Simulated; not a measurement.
# O2, RPBE: a self-consistent calculation at fixed positions

Program: an electronic-structure code (development build), plane waves with its own PAW datasets. The system is an isolated atom, molecule or cluster in a periodic box.

## Input

Lengths are in Å, energies in eV and positions fractional. Keys for the starting density, mixing and convergence are left out.

```yaml
crystal:
  lattice:
    - [9.786406, 0.0, 0.0]
    - [0.0, 11.428687, 0.0]
    - [0.0, 0.0, 11.867639]
  atoms:
    - { symbol: O, position: [0.810633, 0.160457, 0.584895] }
    - { symbol: O, position: [0.757834, 0.037529, 0.590316] }
kpoints:
  mp_grid: { grid: [1, 1, 1], shift: [0.0, 0.0, 0.0] }
magnetization:
  spin_polarized: false
scf:
  occupations: { method: cold, width: 0.0481 }
  lower_state_search: "off"
hamiltonian:
  pseudopotentials: { kind: paw }
  xc: rpbe
basis:
  ecutwfc: 420
```

## Result

- Free energy: -1131.3372 eV per cell, -565.6686 eV per atom (its zero depends on the PAW datasets)
- Energy extrapolated to zero smearing: -1131.3267 eV per cell
- Valence electrons: 12
- k-points at the start of the run: 1
- Spin: not polarised

Electrons near each atom are the smooth valence density's integral over a sphere (radii in Å: O 0.95). The spheres may overlap, only waves up to 11 Å⁻¹ are summed, and the values aren't ionic charges.

| Atom | Electrons |
|---|---|
| O 1 | 5.27 |
| O 2 | 5.27 |

Long-wave Fourier components of the smooth valence density, as its integral over the cell times exp(-iG·r), in electrons:

| h k l | d, Å | Re | Im |
|---|---|---|---|
| 0 0 1 | 11.868 | -9.97 | 6.12 |
| 0 1 0 | 11.429 | 8.80 | -6.31 |
| 1 0 0 | 9.786 | 2.43 | 11.1 |
| 0 1 1 | 8.232 | -4.13 | 9.80 |
| 0 1 -1 | 8.232 | -10.5 | 0.75 |
| 1 0 1 | 7.550 | -7.73 | -8.04 |
| 1 0 -1 | 7.550 | 3.65 | -10.5 |
| 1 1 0 | 7.434 | 7.14 | 6.43 |
| 1 -1 0 | 7.434 | -4.35 | 10.1 |
| 1 1 1 | 6.300 | -9.31 | -1.73 |
| 1 1 -1 | 6.300 | -2.62 | -8.89 |
| 1 -1 1 | 6.300 | -1.53 | -10.6 |
| 1 -1 -1 | 6.300 | 8.79 | -6.19 |
| 0 0 2 | 5.934 | 4.92 | -9.68 |

This state isn't known to be the ground state.
